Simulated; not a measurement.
# KVF6Cs2, PBE +U: a self-consistent calculation at fixed positions

Program: an electronic-structure code (development build), plane waves with its own PAW datasets. The cell is a known structure type with other elements put in, at an estimated volume. It was generated, and needn't be a real material.

## Input

Lengths are in Å, energies in eV and positions fractional. Keys for the starting density, mixing and convergence are left out.

```yaml
crystal:
  lattice:
    - [0.0, 4.465526, 4.465526]
    - [4.465526, 0.0, 4.465526]
    - [4.465526, 4.465526, 0.0]
  atoms:
    - { symbol: K, position: [0.5, 0.5, 0.5] }
    - { symbol: V, position: [0.0, 0.0, 0.0], spin: 2.0 }
    - { symbol: F, position: [0.785, 0.215, 0.215] }
    - { symbol: F, position: [0.215, 0.785, 0.215] }
    - { symbol: F, position: [0.215, 0.785, 0.785] }
    - { symbol: F, position: [0.785, 0.215, 0.785] }
    - { symbol: F, position: [0.215, 0.215, 0.785] }
    - { symbol: F, position: [0.785, 0.785, 0.215] }
    - { symbol: Cs, position: [0.25, 0.25, 0.25] }
    - { symbol: Cs, position: [0.75, 0.75, 0.75] }
kpoints:
  mp_grid: { grid: [4, 4, 4], shift: [0.0, 0.0, 0.0] }
magnetization:
  spin_polarized: true
scf:
  occupations: { method: fermi_dirac }
hamiltonian:
  pseudopotentials: { kind: paw }
  xc: pbe
  hubbard:
    projectors: all-electron-ortho-atomic
    sites: [{ species: V, l: d, u: 7.41, j: 0.51 }]
    double_counting: amf
basis:
  ecutwfc: 420
```

## Result

- Free energy: -20657.7767 eV per cell, -2065.7777 eV per atom (its zero depends on the PAW datasets)
- Energy extrapolated to zero smearing: -20657.7767 eV per cell
- Valence electrons: 82
- k-points at the start of the run: 36 (the crystal's symmetry wasn't imposed)
- Spin: collinear
- Total spin moment of the cell: about 0.0 μB

Electrons near each atom are the smooth valence density's integral over a sphere (radii in Å: K 1.40, V 1.40, F 0.96, Cs 1.40). The spheres may overlap, only waves up to 11 Å⁻¹ are summed, and the values aren't ionic charges. The spin moments are the program's own, from other spheres that don't overlap.

| Atom | Electrons | Spin moment, μB |
|---|---|---|
| K 1 | 7.91 | 0.00 |
| V 2 | 13.14 | 0.00 |
| F 3 | 6.74 | -0.01 |
| F 4 | 6.74 | 0.01 |
| F 5 | 6.74 | -0.01 |
| F 6 | 6.74 | 0.01 |
| F 7 | 6.74 | 0.00 |
| F 8 | 6.74 | 0.00 |
| Cs 9 | 6.71 | 0.00 |
| Cs 10 | 6.71 | 0.00 |

Eigenvalues of the Hubbard occupation matrices (spin up; spin down):

- V 2 3d: 0.07 0.10 0.20 0.20 1.00; 0.07 0.10 0.20 0.20 1.00

Long-wave Fourier components of the smooth valence density, as its integral over the cell times exp(-iG·r), in electrons:

| h k l | d, Å | Re | Im |
|---|---|---|---|
| 0 0 1 | 5.156 | 12.2 | 0.00 |
| 0 1 0 | 5.156 | 12.2 | 0.00 |
| 1 0 0 | 5.156 | 12.2 | 0.00 |
| 1 1 1 | 5.156 | 12.2 | 0.00 |
| 0 1 1 | 4.465 | 20.2 | 0.00 |
| 1 0 1 | 4.465 | 20.2 | 0.00 |
| 1 1 0 | 4.465 | 20.2 | 0.00 |
| 0 1 -1 | 3.158 | 11.1 | 0.00 |
| 1 0 -1 | 3.158 | 11.2 | 0.00 |
| 1 1 2 | 3.158 | 11.1 | 0.00 |
| 1 2 1 | 3.158 | 11.1 | 0.00 |
| 1 -1 0 | 3.158 | 11.2 | 0.00 |
| 2 1 1 | 3.158 | 11.2 | 0.00 |
| 0 1 2 | 2.693 | 1.18 | 0.00 |

This state isn't known to be the ground state.
